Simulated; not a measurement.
# Ru2Pt4, PBE: a self-consistent calculation at fixed positions

Program: an electronic-structure code (development build), plane waves with its own PAW datasets. The cell is a known structure type with other elements put in, then strained and with its atoms displaced. It was generated, and needn't be a real material.

## Input

Lengths are in Å, energies in eV and positions fractional. Keys for the starting density, mixing and convergence are left out.

```yaml
crystal:
  lattice:
    - [5.220472, -0.007804, 0.037257]
    - [-0.007804, 5.161001, 0.00153]
    - [0.025684, 0.001055, 3.543043]
  atoms:
    - { symbol: Ru, position: [0.996586, 0.000711, 0.993492] }
    - { symbol: Ru, position: [0.497922, 0.497884, 0.48352] }
    - { symbol: Pt, position: [0.306537, 0.30311, 0.99753] }
    - { symbol: Pt, position: [0.187339, 0.822346, 0.505973] }
    - { symbol: Pt, position: [0.690008, 0.673989, 0.002115] }
    - { symbol: Pt, position: [0.805378, 0.182643, 0.499893] }
kpoints:
  mp_grid: { grid: [4, 4, 5], shift: [0.5, 0.5, 0.5] }
magnetization:
  spin_polarized: false
scf:
  occupations: { method: fermi_dirac }
  lower_state_search: "off"
hamiltonian:
  pseudopotentials: { kind: paw }
  xc: pbe
basis:
  ecutwfc: 420
```

## Result

- Free energy: -61836.6525 eV per cell, -10306.1088 eV per atom (its zero depends on the PAW datasets)
- Energy extrapolated to zero smearing: -61836.5396 eV per cell
- Valence electrons: 104
- k-points at the start of the run: 40
- Spin: not polarised

Electrons near each atom are the smooth valence density's integral over a sphere (radii in Å: Ru 1.40, Pt 1.40). The spheres may overlap, only waves up to 11 Å⁻¹ are summed, and the values aren't ionic charges.

| Atom | Electrons |
|---|---|
| Ru 1 | 16.86 |
| Ru 2 | 16.74 |
| Pt 3 | 17.59 |
| Pt 4 | 17.60 |
| Pt 5 | 17.62 |
| Pt 6 | 17.61 |

Long-wave Fourier components of the smooth valence density, as its integral over the cell times exp(-iG·r), in electrons:

| h k l | d, Å | Re | Im |
|---|---|---|---|
| 1 0 0 | 5.220 | 0.13 | 0.24 |
| 0 1 0 | 5.161 | 0.93 | -1.29 |
| 1 -1 0 | 3.676 | 30.2 | -1.92 |
| 1 1 0 | 3.665 | 29.5 | -0.83 |
| 0 0 1 | 3.543 | 0.05 | -0.21 |
| 1 0 1 | 2.951 | 4.13 | 1.56 |
| 0 1 1 | 2.922 | 1.29 | 1.17 |
| 0 1 -1 | 2.920 | 1.47 | -1.90 |
| 1 0 -1 | 2.912 | 2.79 | -1.44 |
| 2 0 0 | 2.610 | -10.8 | -0.39 |
| 0 2 0 | 2.580 | -7.73 | -1.30 |
| 1 -1 1 | 2.563 | 31.2 | -1.16 |
| 1 1 1 | 2.561 | -31.5 | -1.48 |
| 1 -1 -1 | 2.538 | 30.4 | 0.33 |

This state isn't known to be the ground state.
